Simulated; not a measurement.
# Si2Mn2Ho, a composed functional: a self-consistent calculation at fixed positions

Program: an electronic-structure code (development build), plane waves with its own PAW datasets. The cell is a known structure type with other elements put in, then strained and with its atoms displaced. It was generated, and needn't be a real material.

## Input

Lengths are in Å, energies in eV and positions fractional. Keys for the starting density, mixing and convergence are left out.

```yaml
crystal:
  lattice:
    - [-0.026987, 3.932926, 0.041473]
    - [4.001823, -0.026987, -0.006489]
    - [1.996064, 1.89771, -5.298905]
  atoms:
    - { symbol: Si, position: [0.377415, 0.325263, 0.26035] }
    - { symbol: Si, position: [0.62735, 0.602955, 0.76021] }
    - { symbol: Mn, position: [0.77103, 0.25119, 0.499275] }
    - { symbol: Mn, position: [0.258277, 0.767146, 0.48547] }
    - { symbol: Ho, position: [0.001037, 0.978992, 8.2e-05] }
kpoints:
  mp_grid: { grid: [5, 5, 4], shift: [0.5, 0.0, 0.5] }
magnetization:
  spin_polarized: false
scf:
  occupations: { method: fermi_dirac }
  lower_state_search: standard
hamiltonian:
  pseudopotentials: { kind: paw }
  xc: { exchange: r2scan, correlation: pbe }
basis:
  ecutwfc: 500
```

## Result

- Free energy: -20412.0041 eV per cell, -4082.4008 eV per atom (its zero depends on the PAW datasets)
- Energy extrapolated to zero smearing: -20411.7311 eV per cell
- Valence electrons: 59
- k-points at the start of the run: 50
- Spin: not polarised

Electrons near each atom are the smooth valence density's integral over a sphere (radii in Å: Si 1.40, Mn 1.40, Ho 1.40). The spheres may overlap, only waves up to 11 Å⁻¹ are summed, and the values aren't ionic charges.

| Atom | Electrons |
|---|---|
| Si 1 | 3.87 |
| Si 2 | 3.61 |
| Mn 3 | 14.73 |
| Mn 4 | 14.78 |
| Ho 5 | 18.83 |

Long-wave Fourier components of the smooth valence density, as the integral over the cell of the density times exp(-iG·r), in electrons:

| h k l | d, Å | Re | Im |
|---|---|---|---|
| 0 0 1 | 5.316 | -8.71 | -1.29 |
| 0 1 1 | 3.749 | 12.4 | 1.58 |
| 0 1 0 | 3.741 | 14.2 | 1.44 |
| 1 0 0 | 3.713 | 13.8 | -0.15 |
| 1 0 1 | 3.663 | 10.9 | 0.19 |
| 1 -1 0 | 2.824 | -5.35 | -1.58 |
| 1 1 1 | 2.786 | -5.31 | 3.92 |
| 1 0 -1 | 2.660 | 13.5 | -0.01 |
| 0 0 2 | 2.658 | 29.8 | 2.05 |
| 0 1 2 | 2.657 | 12.5 | 1.71 |
| 0 1 -1 | 2.649 | 11.5 | 2.19 |
| 1 0 2 | 2.605 | 15.5 | -0.23 |
| 1 -1 -1 | 2.512 | 30.0 | -3.13 |
| 1 1 0 | 2.480 | 29.4 | -1.30 |

This state isn't known to be the ground state. Spin polarisation was switched off, and a magnetic state may lie much lower.
